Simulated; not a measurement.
# Ge8Lu8Au8, r2SCAN: a self-consistent calculation at fixed positions

Program: an electronic-structure code (development build), plane waves with its own PAW datasets. The cell is disordered. It was generated, and needn't be a real material.

## Input

Lengths are in Å, energies in eV and positions fractional. Keys for the starting density, mixing and convergence are left out.

```yaml
crystal:
  lattice:
    - [7.012713, 1.178271, 0.430709]
    - [0.98795, 8.743652, -0.051514]
    - [0.124882, 1.617816, 9.003006]
  atoms:
    - { symbol: Ge, position: [0.550813, 0.980619, 0.467835] }
    - { symbol: Ge, position: [0.237618, 0.641237, 0.803548] }
    - { symbol: Ge, position: [0.124849, 0.507056, 0.541017] }
    - { symbol: Ge, position: [0.769287, 0.823746, 0.953345] }
    - { symbol: Ge, position: [0.818631, 0.418825, 0.454643] }
    - { symbol: Ge, position: [0.161494, 0.38136, 0.884685] }
    - { symbol: Ge, position: [0.502537, 0.34881, 0.54821] }
    - { symbol: Ge, position: [0.631301, 0.674336, 0.319077] }
    - { symbol: Lu, position: [0.263789, 0.265227, 0.347272] }
    - { symbol: Lu, position: [0.436809, 0.890751, 0.776894] }
    - { symbol: Lu, position: [0.654139, 0.295466, 0.132579] }
    - { symbol: Lu, position: [0.341918, 0.653901, 0.129695] }
    - { symbol: Lu, position: [0.011261, 0.039205, 0.950091] }
    - { symbol: Lu, position: [0.282619, 0.781501, 0.496823] }
    - { symbol: Lu, position: [0.904081, 0.087075, 0.4174] }
    - { symbol: Lu, position: [0.948929, 0.525019, 0.129934] }
    - { symbol: Au, position: [0.895467, 0.707438, 0.69892] }
    - { symbol: Au, position: [0.283577, 0.987633, 0.192578] }
    - { symbol: Au, position: [0.669321, 0.949651, 0.193518] }
    - { symbol: Au, position: [0.203506, 0.217315, 0.674636] }
    - { symbol: Au, position: [0.822445, 0.329665, 0.740745] }
    - { symbol: Au, position: [0.954036, 0.740407, 0.34716] }
    - { symbol: Au, position: [0.666549, 0.56837, 0.896609] }
    - { symbol: Au, position: [0.462171, 0.145049, 0.943956] }
kpoints:
  mp_grid: { grid: [3, 2, 2], shift: [0.0, 0.0, 0.5] }
magnetization:
  spin_polarized: false
scf:
  occupations: { method: methfessel_paxton, width: 0.1641 }
  lower_state_search: "off"
hamiltonian:
  pseudopotentials: { kind: paw }
  xc: r2scan
basis:
  ecutwfc: 500
```

## Result

- Free energy: -257683.2413 eV per cell, -10736.8017 eV per atom (its zero depends on the PAW datasets)
- Energy extrapolated to zero smearing: -257683.2376 eV per cell
- Valence electrons: 464
- k-points at the start of the run: 6
- Spin: not polarised

Electrons near each atom are the smooth valence density's integral over a sphere (radii in Å: Ge 1.40, Lu 1.40, Au 1.40). The spheres may overlap, only waves up to 11 Å⁻¹ are summed, and the values aren't ionic charges.

| Atom | Electrons |
|---|---|
| Ge 1 | 12.97 |
| Ge 2 | 12.98 |
| Ge 3 | 13.13 |
| Ge 4 | 13.03 |
| Ge 5 | 13.10 |
| Ge 6 | 12.99 |
| Ge 7 | 12.82 |
| Ge 8 | 13.19 |
| Lu 9 | 22.87 |
| Lu 10 | 22.87 |
| Lu 11 | 22.81 |
| Lu 12 | 22.76 |
| Lu 13 | 22.71 |
| Lu 14 | 22.88 |
| Lu 15 | 22.76 |
| Lu 16 | 22.90 |
| Au 17 | 17.95 |
| Au 18 | 17.94 |
| Au 19 | 18.11 |
| Au 20 | 18.05 |
| Au 21 | 17.90 |
| Au 22 | 18.04 |
| Au 23 | 18.01 |
| Au 24 | 17.89 |

Long-wave Fourier components of the smooth valence density, as the integral over the cell of the density times exp(-iG·r), in electrons:

| h k l | d, Å | Re | Im |
|---|---|---|---|
| 0 0 1 | 8.997 | 5.70 | -19.3 |
| 0 1 0 | 8.366 | 1.40 | 9.12 |
| 1 0 0 | 6.839 | 5.40 | -6.96 |
| 0 1 1 | 6.644 | 4.62 | -6.31 |
| 1 1 0 | 6.143 | -27.3 | -17.2 |
| 0 1 -1 | 5.714 | -1.92 | 14.3 |
| 1 0 1 | 5.604 | -0.34 | 27.6 |
| 1 1 1 | 5.506 | 22.8 | -17.5 |
| 1 0 -1 | 5.298 | -31.3 | 15.7 |
| 1 1 -1 | 4.728 | -19.5 | 3.59 |
| 1 -1 0 | 4.723 | -29.4 | -7.26 |
| 0 0 2 | 4.499 | 2.77 | 23.5 |
| 1 -1 -1 | 4.260 | 11.3 | -5.05 |
| 0 1 2 | 4.236 | 5.40 | 17.9 |

This state isn't known to be the ground state.
